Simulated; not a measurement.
# Li2Ga4Pd2, a composed functional: a self-consistent calculation at fixed positions

Program: an electronic-structure code (development build), plane waves with its own PAW datasets. The cell is strained, with displaced atoms. It was generated, and needn't be a real material.

## Input

Lengths are in Å, energies in eV and positions fractional. Keys for the starting density, mixing and convergence are left out.

```yaml
crystal:
  lattice:
    - [-3.096506, 6.368989, 2.888769]
    - [3.173549, 0.002312, 2.961188]
    - [3.206202, 3.254513, -0.030341]
  atoms:
    - { symbol: Li, position: [0.04492, 0.024033, 0.973408] }
    - { symbol: Li, position: [0.479871, 0.467384, 0.003478] }
    - { symbol: Ga, position: [0.148124, 0.35986, 0.237956] }
    - { symbol: Ga, position: [0.631724, 0.864104, 0.241077] }
    - { symbol: Ga, position: [0.378198, 0.163186, 0.777375] }
    - { symbol: Ga, position: [0.881842, 0.604742, 0.785625] }
    - { symbol: Pd, position: [0.265518, 0.743377, 0.50511] }
    - { symbol: Pd, position: [0.777863, 0.321562, 0.512258] }
kpoints:
  mp_grid: { grid: [3, 5, 5], shift: [0.5, 0.0, 0.5] }
magnetization:
  spin_polarized: false
scf:
  occupations: { method: fermi_dirac }
  lower_state_search: "off"
hamiltonian:
  pseudopotentials: { kind: paw }
  xc: { exchange: { rpw86: 0.12, pbe: 0.88 }, correlation: pbesol }
basis:
  ecutwfc: 420
```

## Result

- Free energy: -29557.1377 eV per cell, -3694.6422 eV per atom (its zero depends on the PAW datasets)
- Energy extrapolated to zero smearing: -29557.1002 eV per cell
- Valence electrons: 94
- k-points at the start of the run: 38
- Spin: not polarised

Electrons near each atom are the smooth valence density's integral over a sphere (radii in Å: Li 1.40, Ga 1.40, Pd 1.40). The spheres may overlap, only waves up to 11 Å⁻¹ are summed, and the values aren't ionic charges.

| Atom | Electrons |
|---|---|
| Li 1 | 2.98 |
| Li 2 | 3.00 |
| Ga 3 | 12.12 |
| Ga 4 | 12.04 |
| Ga 5 | 12.14 |
| Ga 6 | 12.07 |
| Pd 7 | 17.48 |
| Pd 8 | 17.41 |

Long-wave Fourier components of the smooth valence density, as its integral over the cell times exp(-iG·r), in electrons:

| h k l | d, Å | Re | Im |
|---|---|---|---|
| 1 0 0 | 7.073 | 0.43 | -2.24 |
| 1 0 1 | 3.891 | -1.60 | 0.84 |
| 0 1 1 | 3.820 | 8.40 | -5.36 |
| 0 0 1 | 3.640 | -17.2 | 1.41 |
| 0 1 0 | 3.630 | -8.84 | -2.05 |
| 1 -1 0 | 3.594 | -17.8 | -2.17 |
| 1 1 1 | 3.592 | -25.9 | 10.8 |
| 2 0 0 | 3.537 | -23.9 | 6.88 |
| 2 0 1 | 3.218 | -9.96 | -1.03 |
| 1 -1 -1 | 3.170 | -8.82 | 2.59 |
| 1 1 0 | 2.958 | -11.5 | -5.78 |
| 2 -1 0 | 2.899 | 2.11 | -5.46 |
| 1 0 -1 | 2.829 | 0.26 | -1.70 |
| 2 1 1 | 2.812 | -3.52 | 2.13 |

This state isn't known to be the ground state.
